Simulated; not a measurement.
# SnFeS4Cu2, PBE: a self-consistent calculation at fixed positions

Program: an electronic-structure code (development build), plane waves with its own PAW datasets. The cell is a known structure type with other elements put in, then strained and with its atoms displaced. It was generated, and needn't be a real material.

## Input

Lengths are in Å, energies in eV and positions fractional. Keys for the starting density, mixing and convergence are left out.

```yaml
crystal:
  lattice:
    - [0.012419, 5.309275, 0.005681]
    - [5.263954, 0.012419, 0.015602]
    - [2.622588, 2.655167, -5.279652]
  atoms:
    - { symbol: Sn, position: [0.507193, 0.523596, 0.972548] }
    - { symbol: Fe, position: [0.988543, 0.985581, 0.016607], spin: 4.0 }
    - { symbol: S, position: [0.385193, 0.394246, 0.710419] }
    - { symbol: S, position: [0.60955, 0.080162, 0.275547] }
    - { symbol: S, position: [0.898026, 0.866361, 0.7171] }
    - { symbol: S, position: [0.112069, 0.613025, 0.2832] }
    - { symbol: Cu, position: [0.729119, 0.255256, 0.531521], spin: 1.0 }
    - { symbol: Cu, position: [0.265899, 0.752349, 0.496933], spin: 1.0 }
kpoints:
  mp_grid: { grid: [4, 4, 4], shift: [0.0, 0.5, 0.0] }
magnetization:
  spin_polarized: true
scf:
  occupations: { method: methfessel_paxton, width: 0.1314 }
hamiltonian:
  pseudopotentials: { kind: paw }
  xc: pbe
basis:
  ecutwfc: 420
```

## Result

- Free energy: -27364.4997 eV per cell, -3420.5625 eV per atom (its zero depends on the PAW datasets)
- Energy extrapolated to zero smearing: -27364.4998 eV per cell
- Valence electrons: 92
- k-points at the start of the run: 32
- Spin: collinear
- Total spin moment of the cell: about 4.0 μB

Electrons near each atom are the smooth valence density's integral over a sphere (radii in Å: Sn 1.40, Fe 1.40, S 1.32, Cu 1.40). The spheres may overlap, only waves up to 11 Å⁻¹ are summed, and the values aren't ionic charges. The spin moments are the program's own, from other spheres that don't overlap.

| Atom | Electrons | Spin moment, μB |
|---|---|---|
| Sn 1 | 12.49 | 0.00 |
| Fe 2 | 15.46 | 3.02 |
| S 3 | 5.79 | 0.04 |
| S 4 | 5.61 | 0.07 |
| S 5 | 5.65 | 0.05 |
| S 6 | 5.54 | 0.07 |
| Cu 7 | 19.01 | 0.08 |
| Cu 8 | 19.48 | 0.09 |

Long-wave Fourier components of the smooth valence density, as the integral over the cell of the density times exp(-iG·r), in electrons:

| h k l | d, Å | Re | Im |
|---|---|---|---|
| 0 0 1 | 5.290 | -12.8 | 3.40 |
| 1 0 0 | 4.749 | -0.86 | 1.12 |
| 1 0 1 | 4.741 | 3.37 | -1.20 |
| 0 1 0 | 4.724 | 2.66 | 4.09 |
| 0 1 1 | 4.702 | 7.29 | -2.17 |
| 1 1 1 | 3.747 | -9.51 | 3.59 |
| 1 -1 0 | 3.729 | -9.36 | -0.38 |
| 1 1 0 | 3.066 | 47.9 | 10.8 |
| 1 -1 1 | 3.052 | 49.2 | 9.90 |
| 1 1 2 | 3.049 | 49.3 | -15.3 |
| 1 -1 -1 | 3.044 | 46.8 | -6.41 |
| 1 0 -1 | 2.941 | 9.57 | 4.37 |
| 0 1 -1 | 2.938 | 0.72 | 4.98 |
| 1 0 2 | 2.935 | 6.28 | -4.03 |

This state isn't known to be the ground state.
